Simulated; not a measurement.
# Ge4Co2La2, HSE06: a self-consistent calculation at fixed positions

Program: an electronic-structure code (development build), plane waves with its own PAW datasets. The cell is a known structure type with other elements put in, at an estimated volume. It was generated, and needn't be a real material.

## Input

Lengths are in Å, energies in eV and positions fractional. Keys for the starting density, mixing and convergence are left out.

```yaml
crystal:
  lattice:
    - [4.21656, 0.0, 0.0]
    - [2.10828, -8.395746, 0.0]
    - [0.0, 0.0, -4.137717]
  atoms:
    - { symbol: Ge, position: [0.4508, 0.0984, 0.75] }
    - { symbol: Ge, position: [0.5492, 0.9016, 0.25] }
    - { symbol: Ge, position: [0.7482, 0.5036, 0.75] }
    - { symbol: Ge, position: [0.2518, 0.4964, 0.25] }
    - { symbol: Co, position: [0.3167, 0.3666, 0.75] }
    - { symbol: Co, position: [0.6833, 0.6334, 0.25] }
    - { symbol: La, position: [0.105, 0.79, 0.75] }
    - { symbol: La, position: [0.895, 0.21, 0.25] }
kpoints:
  mp_grid: { grid: [3, 1, 3], shift: [0, 0, 0] }
magnetization:
  spin_polarized: false
scf:
  occupations: { method: fermi_dirac }
hamiltonian:
  pseudopotentials: { kind: paw }
  xc: hse06
basis:
  ecutwfc: 420
```

## Result

The hybrid ran on the mesh above. Its free energy and density were then corrected to a 5×2×4 mesh, by adding the change that a PBE run showed between the two meshes.

- Free energy: -39945.1222 eV per cell, -4993.1403 eV per atom (its zero depends on the PAW datasets)
- Valence electrons: 112
- k-points at the start of the run: 4
- Spin: not polarised

Electrons near each atom are the smooth valence density's integral over a sphere (radii in Å: Ge 1.40, Co 1.39, La 1.40). The spheres may overlap, only waves up to 11 Å⁻¹ are summed, and the values aren't ionic charges.

| Atom | Electrons |
|---|---|
| Ge 1 | 13.21 |
| Ge 2 | 13.21 |
| Ge 3 | 13.28 |
| Ge 4 | 13.28 |
| Co 5 | 17.23 |
| Co 6 | 17.23 |
| La 7 | 8.29 |
| La 8 | 8.29 |

Long-wave Fourier components of the smooth valence density, as its integral over the cell times exp(-iG·r), in electrons:

| h k l | d, Å | Re | Im |
|---|---|---|---|
| 0 1 0 | 8.396 | -22.0 | 0.00 |
| 0 2 0 | 4.198 | 15.9 | 0.00 |
| 1 0 0 | 4.090 | -23.7 | 0.00 |
| 1 1 0 | 4.090 | -23.8 | 0.00 |
| 0 1 1 | 3.712 | 22.3 | 0.00 |
| 0 1 -1 | 3.712 | -22.3 | 0.00 |
| 1 2 0 | 3.368 | 10.2 | 0.00 |
| 1 -1 0 | 3.368 | 10.2 | 0.00 |
| 0 2 1 | 2.947 | -9.65 | 0.00 |
| 0 2 -1 | 2.947 | 9.65 | 0.00 |
| 1 0 1 | 2.909 | 14.1 | 0.00 |
| 1 0 -1 | 2.909 | -14.1 | 0.00 |
| 1 1 1 | 2.909 | -14.1 | 0.00 |
| 1 1 -1 | 2.909 | 14.1 | 0.00 |

This state isn't known to be the ground state.
